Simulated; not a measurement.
# Ba2S6NRe3, PBE: a self-consistent calculation at fixed positions

Program: an electronic-structure code (development build), plane waves with its own PAW datasets. The cell is disordered. It was generated, and needn't be a real material.

## Input

Lengths are in Å, energies in eV and positions fractional. Keys for the starting density, mixing and convergence are left out.

```yaml
crystal:
  lattice:
    - [6.235604, -0.009716, -1.264776]
    - [0.237198, 6.185123, -0.346068]
    - [0.997841, 0.548736, 7.193964]
  atoms:
    - { symbol: Ba, position: [0.662476, 0.143573, 0.608351] }
    - { symbol: Ba, position: [0.196964, 0.382697, 0.944927] }
    - { symbol: S, position: [0.614263, 0.418281, 0.233138] }
    - { symbol: S, position: [0.99454, 0.878804, 0.915343] }
    - { symbol: S, position: [0.376602, 0.896197, 0.959934] }
    - { symbol: "N", position: [0.631882, 0.83527, 0.307039] }
    - { symbol: S, position: [0.19769, 0.001796, 0.661247] }
    - { symbol: S, position: [0.925524, 0.638151, 0.257393] }
    - { symbol: S, position: [0.701675, 0.066637, 0.0579] }
    - { symbol: Re, position: [0.269918, 0.585073, 0.506116] }
    - { symbol: Re, position: [0.050199, 0.054079, 0.300715] }
    - { symbol: Re, position: [0.682663, 0.589848, 0.884579] }
kpoints:
  mp_grid: { grid: [3, 3, 3], shift: [0.0, 0.5, 0.5] }
magnetization:
  spin_polarized: false
scf:
  occupations: { method: fermi_dirac }
  lower_state_search: "off"
hamiltonian:
  pseudopotentials: { kind: paw }
  xc: pbe
basis:
  ecutwfc: 420
```

## Result

- Free energy: -50283.4215 eV per cell, -4190.2851 eV per atom (its zero depends on the PAW datasets)
- Energy extrapolated to zero smearing: -50283.1021 eV per cell
- Valence electrons: 106
- k-points at the start of the run: 14
- Spin: not polarised

Electrons near each atom are the smooth valence density's integral over a sphere (radii in Å: Ba 1.40, S 1.32, N 1.02, Re 1.40). The spheres may overlap, only waves up to 11 Å⁻¹ are summed, and the values aren't ionic charges.

| Atom | Electrons |
|---|---|
| Ba 1 | 7.37 |
| Ba 2 | 7.40 |
| S 3 | 5.09 |
| S 4 | 5.25 |
| S 5 | 5.22 |
| N 6 | 4.28 |
| S 7 | 5.23 |
| S 8 | 5.10 |
| S 9 | 5.14 |
| Re 10 | 12.97 |
| Re 11 | 13.07 |
| Re 12 | 13.12 |

Long-wave Fourier components of the smooth valence density, as its integral over the cell times exp(-iG·r), in electrons:

| h k l | d, Å | Re | Im |
|---|---|---|---|
| 0 0 1 | 7.266 | 3.95 | -3.78 |
| 1 0 0 | 6.343 | 2.92 | -0.18 |
| 0 1 0 | 6.190 | 0.99 | 7.87 |
| 1 0 -1 | 4.936 | -3.80 | 23.2 |
| 0 1 1 | 4.779 | -3.47 | -5.74 |
| 0 1 -1 | 4.648 | -0.13 | 8.87 |
| 1 0 1 | 4.635 | -0.04 | 3.26 |
| 1 1 0 | 4.542 | 11.4 | -1.85 |
| 1 -1 0 | 4.326 | 11.7 | 2.58 |
| 1 1 -1 | 3.895 | -12.4 | -7.60 |
| 1 -1 -1 | 3.825 | 5.08 | -3.84 |
| 1 1 1 | 3.809 | -11.4 | -14.4 |
| 0 0 2 | 3.633 | 3.70 | 14.5 |
| 1 -1 1 | 3.618 | 11.6 | -14.5 |

This state isn't known to be the ground state.
